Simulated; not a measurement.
# MnF2, PBE +U with spin-orbit coupling: a self-consistent calculation at fixed positions

Program: an electronic-structure code (development build), plane waves with its own PAW datasets. The cell is a known structure type with other elements put in, at an estimated volume. It was generated, and needn't be a real material.

## Input

Lengths are in Å, energies in eV and positions fractional. Keys for the starting density, mixing and convergence are left out.

```yaml
crystal:
  lattice:
    - [0.0, 2.469754, 2.469754]
    - [2.469754, 0.0, 2.469754]
    - [2.469754, 2.469754, 0.0]
  atoms:
    - { symbol: Mn, position: [0.0, 0.0, 0.0], spin: 4.5, spin_axis: [0.0, 0.70711, 0.70711] }
    - { symbol: F, position: [0.25, 0.25, 0.25] }
    - { symbol: F, position: [0.75, 0.75, 0.75] }
kpoints:
  mp_grid: { grid: [6, 6, 6], shift: [0.0, 0.0, 0.0] }
magnetization:
  noncollinear: true
  spin_orbit: true
scf:
  occupations: { method: fermi_dirac }
hamiltonian:
  pseudopotentials: { kind: paw_fr }
  xc: pbe
  hubbard:
    projectors: all-electron-ortho-atomic
    sites: [{ species: Mn, l: d, u_eff: 4.23 }]
basis:
  ecutwfc: 420
```

## Result

- Free energy: -5516.0485 eV per cell, -1838.6828 eV per atom (its zero depends on the PAW datasets)
- Energy extrapolated to zero smearing: -5516.0485 eV per cell
- Valence electrons: 29
- k-points at the start of the run: 46
- Spin: spinor wavefunctions
- Total spin moment of the cell: about (0.0, 3.5, 3.5) μB

Electrons near each atom are the smooth valence density's integral over a sphere (radii in Å: Mn 1.40, F 0.96). The spheres may overlap, only waves up to 11 Å⁻¹ are summed, and the values aren't ionic charges. The spin moments are the program's own, under a smooth weight round each atom that overlaps its neighbours', so an atom can show some of a neighbour's spin and they needn't add up to the total.

| Atom | Electrons | Spin moment (x, y, z), μB |
|---|---|---|
| Mn 1 | 14.26 | 0.00, 3.09, 3.09 |
| F 2 | 6.81 | 0.00, 0.37, 0.37 |
| F 3 | 6.81 | 0.00, 0.37, 0.37 |

Eigenvalues of the Hubbard occupation matrices (spin and orbital together):

- Mn 1 3d: 0.02 0.02 0.06 0.06 0.06 1.00 1.00 1.00 1.00 1.00

Long-wave Fourier components of the smooth valence density, as its integral over the cell times exp(-iG·r), in electrons:

| h k l | d, Å | Re | Im |
|---|---|---|---|
| 0 0 1 | 2.852 | 10.0 | 0.00 |
| 0 1 0 | 2.852 | 10.0 | 0.00 |
| 1 0 0 | 2.852 | 10.0 | 0.00 |
| 1 1 1 | 2.852 | 10.0 | 0.00 |
| 0 1 1 | 2.470 | -0.63 | 0.00 |
| 1 0 1 | 2.470 | -0.63 | 0.00 |
| 1 1 0 | 2.470 | -0.63 | 0.00 |
| 0 1 -1 | 1.746 | 13.4 | 0.00 |
| 1 0 -1 | 1.746 | 13.4 | 0.00 |
| 1 1 2 | 1.746 | 13.4 | 0.00 |
| 1 -1 0 | 1.746 | 13.4 | 0.00 |
| 1 2 1 | 1.746 | 13.4 | 0.00 |
| 2 1 1 | 1.746 | 13.4 | 0.00 |
| 0 1 2 | 1.489 | 5.27 | 0.00 |

This state isn't known to be the ground state.
